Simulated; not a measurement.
# Sb2Be2Na2, a composed functional: a self-consistent calculation at fixed positions

Program: an electronic-structure code (development build), plane waves with its own PAW datasets. The cell is a known structure type with other elements put in, at an estimated volume, with no exact symmetry. It was generated, and needn't be a real material.

## Input

Lengths are in Å, energies in eV and positions fractional. Keys for the starting density, mixing and convergence are left out.

```yaml
crystal:
  lattice:
    - [4.21763291, 0.0055452, -0.00129985]
    - [-2.10401416, 3.63355878, 0.00371657]
    - [-0.0029234, 0.00796294, 9.44998301]
  atoms:
    - { symbol: Sb, position: [0.317412, 0.655824, 0.248155] }
    - { symbol: Sb, position: [0.664399, 0.331103, 0.752183] }
    - { symbol: Be, position: [0.334348, 0.648557, 0.749863] }
    - { symbol: Be, position: [0.673673, 0.327111, 0.246789] }
    - { symbol: Na, position: [0.020505, 0.01582, 0.002125] }
    - { symbol: Na, position: [0.994403, 0.982013, 0.500392] }
kpoints:
  mp_grid: { grid: [5, 5, 2], shift: [0.0, 0.5, 0.5] }
magnetization:
  spin_polarized: false
scf:
  occupations: { method: gaussian, width: 0.1009 }
  lower_state_search: "off"
hamiltonian:
  pseudopotentials: { kind: paw }
  xc: { exchange: r2scan, correlation: pbe }
basis:
  ecutwfc: 500
```

## Result

- Free energy: -16163.5202 eV per cell, -2693.9200 eV per atom (its zero depends on the PAW datasets)
- Energy extrapolated to zero smearing: -16163.5202 eV per cell
- Valence electrons: 52
- k-points at the start of the run: 25
- Spin: not polarised

Electrons near each atom are the smooth valence density's integral over a sphere (radii in Å: Sb 1.40, Be 1.31, Na 1.40). The spheres may overlap, only waves up to 11 Å⁻¹ are summed, and the values aren't ionic charges.

| Atom | Electrons |
|---|---|
| Sb 1 | 13.29 |
| Sb 2 | 13.29 |
| Be 3 | 1.76 |
| Be 4 | 1.76 |
| Na 5 | 8.19 |
| Na 6 | 8.17 |

Long-wave Fourier components of the smooth valence density, as the integral over the cell of the density times exp(-iG·r), in electrons:

| h k l | d, Å | Re | Im |
|---|---|---|---|
| 0 0 1 | 9.450 | 0.39 | -0.09 |
| 0 0 2 | 4.725 | -10.9 | -0.24 |
| 1 0 0 | 3.653 | 3.82 | -1.21 |
| 1 -1 0 | 3.644 | 2.80 | -0.86 |
| 0 1 0 | 3.636 | 2.49 | -0.41 |
| 1 0 1 | 3.407 | -16.5 | -2.23 |
| 1 0 -1 | 3.407 | 16.1 | -0.01 |
| 1 -1 -1 | 3.402 | -15.8 | -0.01 |
| 1 -1 1 | 3.399 | 15.6 | 0.63 |
| 0 1 1 | 3.396 | 15.5 | -0.99 |
| 0 1 -1 | 3.392 | -15.7 | -2.04 |
| 0 0 3 | 3.150 | -0.74 | -0.22 |
| 1 0 2 | 2.890 | 21.0 | -0.40 |
| 1 0 -2 | 2.889 | 21.8 | 0.07 |

This state isn't known to be the ground state.
